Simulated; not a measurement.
# F3ICa, PBE: a self-consistent calculation at fixed positions

Program: an electronic-structure code (development build), plane waves with its own PAW datasets. The cell is a known structure type with other elements put in, then strained and with its atoms displaced. It was generated, and needn't be a real material.

## Input

Lengths are in Å, energies in eV and positions fractional. Keys for the starting density, mixing and convergence are left out.

```yaml
crystal:
  lattice:
    - [4.526519, -0.004245, 0.001223]
    - [-0.004245, 4.557726, -0.004558]
    - [0.001223, -0.004558, 4.537815]
  atoms:
    - { symbol: F, position: [0.038425, 0.488276, 0.450733] }
    - { symbol: F, position: [0.497769, 0.979603, 0.495952] }
    - { symbol: F, position: [0.497522, 0.41235, 0.987834] }
    - { symbol: I, position: [0.020361, 0.975241, 0.991199] }
    - { symbol: Ca, position: [0.525629, 0.52695, 0.529283] }
kpoints:
  mp_grid: { grid: [4, 4, 4], shift: [0.5, 0.5, 0.0] }
magnetization:
  spin_polarized: false
scf:
  occupations: { method: methfessel_paxton, width: 0.2338 }
  lower_state_search: "off"
hamiltonian:
  pseudopotentials: { kind: paw }
  xc: pbe
basis:
  ecutwfc: 420
```

## Result

- Free energy: -11757.3232 eV per cell, -2351.4646 eV per atom (its zero depends on the PAW datasets)
- Energy extrapolated to zero smearing: -11757.3082 eV per cell
- Valence electrons: 48
- k-points at the start of the run: 32
- Spin: not polarised

Electrons near each atom are the smooth valence density's integral over a sphere (radii in Å: F 0.96, I 1.40, Ca 1.40). The spheres may overlap, only waves up to 11 Å⁻¹ are summed, and the values aren't ionic charges.

| Atom | Electrons |
|---|---|
| F 1 | 6.64 |
| F 2 | 6.66 |
| F 3 | 6.64 |
| I 4 | 14.73 |
| Ca 5 | 8.65 |

Long-wave Fourier components of the smooth valence density, as its integral over the cell times exp(-iG·r), in electrons:

| h k l | d, Å | Re | Im |
|---|---|---|---|
| 0 1 0 | 4.558 | 0.18 | 0.26 |
| 0 0 1 | 4.538 | -0.31 | 0.44 |
| 1 0 0 | 4.527 | -0.88 | -2.21 |
| 0 1 -1 | 3.219 | 11.3 | -3.38 |
| 1 -1 0 | 3.215 | 9.90 | -3.39 |
| 0 1 1 | 3.212 | 10.9 | -1.94 |
| 1 1 0 | 3.209 | 9.75 | 1.58 |
| 1 0 1 | 3.206 | 10.5 | -3.46 |
| 1 0 -1 | 3.204 | 11.5 | 1.49 |
| 1 -1 1 | 2.625 | 18.4 | -3.85 |
| 1 1 -1 | 2.621 | 17.9 | 1.14 |
| 1 -1 -1 | 2.621 | 16.7 | -10.5 |
| 1 1 1 | 2.619 | 18.5 | 7.83 |
| 0 2 0 | 2.279 | 22.3 | 6.79 |

This state isn't known to be the ground state.
